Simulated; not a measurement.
# LiVO2, revPBE0: a self-consistent calculation at fixed positions

Program: an electronic-structure code (development build), plane waves with its own PAW datasets. The cell is a known structure type with other elements put in, at an estimated volume. It was generated, and needn't be a real material.

## Input

Lengths are in Å, energies in eV and positions fractional. Keys for the starting density, mixing and convergence are left out.

```yaml
crystal:
  lattice:
    - [1.430718, 2.478075, 0.0]
    - [-1.430718, 2.478075, 0.0]
    - [0.0, -1.65205, 4.761136]
  atoms:
    - { symbol: Li, position: [0.0, 0.0, 0.0] }
    - { symbol: V, position: [0.5, 0.5, 0.5], spin: 2.0 }
    - { symbol: O, position: [0.2397, 0.2397, 0.7191] }
    - { symbol: O, position: [0.7603, 0.7603, 0.2809] }
kpoints:
  mp_grid: { grid: [7, 7, 4], shift: [0, 0, 0] }
magnetization:
  spin_polarized: true
scf:
  occupations: { method: fermi_dirac }
hamiltonian:
  pseudopotentials: { kind: paw }
  xc: revpbe0
basis:
  ecutwfc: 420
```

## Result

- Free energy: -4260.1210 eV per cell, -1065.0302 eV per atom (its zero depends on the PAW datasets)
- Energy extrapolated to zero smearing: -4260.1210 eV per cell
- Valence electrons: 28
- k-points at the start of the run: 60
- Spin: collinear
- Total spin moment of the cell: about 2.0 μB

Electrons near each atom are the smooth valence density's integral over a sphere (radii in Å: Li 1.40, V 1.40, O 0.95). The spheres may overlap, only waves up to 11 Å⁻¹ are summed, and the values aren't ionic charges. The spin moments are the program's own, from other spheres that don't overlap.

| Atom | Electrons | Spin moment, μB |
|---|---|---|
| Li 1 | 3.36 | 0.00 |
| V 2 | 13.43 | 1.49 |
| O 3 | 5.88 | 0.04 |
| O 4 | 5.88 | 0.04 |

Long-wave Fourier components of the smooth valence density, as its integral over the cell times exp(-iG·r), in electrons:

| h k l | d, Å | Re | Im |
|---|---|---|---|
| 0 0 1 | 4.761 | -10.3 | 0.00 |
| 0 1 0 | 2.442 | -4.81 | 0.00 |
| 1 0 0 | 2.442 | -4.81 | 0.00 |
| 1 1 -1 | 2.442 | -4.81 | 0.00 |
| 0 0 2 | 2.381 | 1.62 | 0.00 |
| 0 1 -1 | 2.341 | 1.01 | 0.00 |
| 1 0 -1 | 2.341 | 1.01 | 0.00 |
| 1 1 0 | 2.341 | 1.01 | 0.00 |
| 0 1 1 | 2.036 | 13.5 | 0.00 |
| 1 0 1 | 2.036 | 13.5 | 0.00 |
| 1 1 -2 | 2.036 | 13.5 | 0.00 |
| 0 1 -2 | 1.872 | -2.15 | 0.00 |
| 1 0 -2 | 1.872 | -2.15 | 0.00 |
| 1 1 1 | 1.872 | -2.15 | 0.00 |

This state isn't known to be the ground state. A hybrid can settle in a wrong state on a partly filled d or f shell, so these values are doubtful.
